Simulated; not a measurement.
# Sm2Br2O4H4, a composed functional: a self-consistent calculation at fixed positions

Program: an electronic-structure code (development build), plane waves with its own PAW datasets. The cell is a known structure type with other elements put in, at an estimated volume. It was generated, and needn't be a real material.

## Input

Lengths are in Å, energies in eV and positions fractional. Keys for the starting density, mixing and convergence are left out.

```yaml
crystal:
  lattice:
    - [6.349924, 0.0, 0.0]
    - [0.0, 3.828286, 0.0]
    - [-2.382241, 0.0, 6.447641]
  atoms:
    - { symbol: Sm, position: [0.29844, 0.25, 0.1233] }
    - { symbol: Sm, position: [0.70156, 0.75, 0.8767] }
    - { symbol: Br, position: [0.2416, 0.75, 0.4347] }
    - { symbol: Br, position: [0.7584, 0.25, 0.5653] }
    - { symbol: O, position: [0.1009, 0.75, 0.9135] }
    - { symbol: O, position: [0.8991, 0.25, 0.0865] }
    - { symbol: H, position: [0.1189, 0.75, 0.773] }
    - { symbol: H, position: [0.8811, 0.25, 0.227] }
    - { symbol: O, position: [0.5619, 0.75, 0.1646] }
    - { symbol: O, position: [0.4381, 0.25, 0.8354] }
    - { symbol: H, position: [0.687, 0.75, 0.3042] }
    - { symbol: H, position: [0.313, 0.25, 0.6958] }
kpoints:
  mp_grid: { grid: [3, 5, 3], shift: [0.0, 0.5, 0.0] }
magnetization:
  spin_polarized: false
scf:
  occupations: { method: fermi_dirac }
  lower_state_search: "off"
hamiltonian:
  pseudopotentials: { kind: paw }
  xc:
    exchange: { pbe: { weight: 1.0, kappa: 0.995, mu: 0.1664 } }
    correlation: pbe
total_charge: -1
basis:
  ecutwfc: 420
```

## Result

- Free energy: -24195.4770 eV per cell, -2016.2898 eV per atom (its zero depends on the PAW datasets)
- Energy extrapolated to zero smearing: -24194.6291 eV per cell
- Valence electrons: 75
- k-points at the start of the run: 15
- Spin: not polarised

Electrons near each atom are the smooth valence density's integral over a sphere (radii in Å: Sm 1.40, Br 1.40, O 0.95, H 0.66). The spheres may overlap, only waves up to 11 Å⁻¹ are summed, and the values aren't ionic charges.

| Atom | Electrons |
|---|---|
| Sm 1 | 13.78 |
| Sm 2 | 13.78 |
| Br 3 | 6.21 |
| Br 4 | 6.21 |
| O 5 | 5.83 |
| O 6 | 5.83 |
| H 7 | 0.95 |
| H 8 | 0.95 |
| O 9 | 5.83 |
| O 10 | 5.83 |
| H 11 | 0.96 |
| H 12 | 0.96 |

Long-wave Fourier components of the smooth valence density, as its integral over the cell times exp(-iG·r), in electrons:

| h k l | d, Å | Re | Im |
|---|---|---|---|
| 0 0 1 | 6.448 | 24.1 | 0.00 |
| 1 0 0 | 5.956 | -8.16 | 0.00 |
| 1 0 -1 | 5.408 | 8.72 | 0.00 |
| 1 0 1 | 3.772 | -11.4 | 0.00 |
| 1 0 -2 | 3.365 | 13.0 | 0.00 |
| 0 1 1 | 3.292 | -7.35 | 0.00 |
| 0 1 -1 | 3.292 | 7.35 | 0.00 |
| 0 0 2 | 3.224 | 2.82 | 0.00 |
| 1 1 0 | 3.220 | -9.50 | 0.00 |
| 1 -1 0 | 3.220 | 9.50 | 0.00 |
| 2 0 -1 | 3.151 | -5.28 | 0.00 |
| 1 1 -1 | 3.125 | -6.19 | 0.00 |
| 1 -1 -1 | 3.125 | 6.19 | 0.00 |
| 2 0 0 | 2.978 | -11.4 | 0.00 |

This state isn't known to be the ground state.
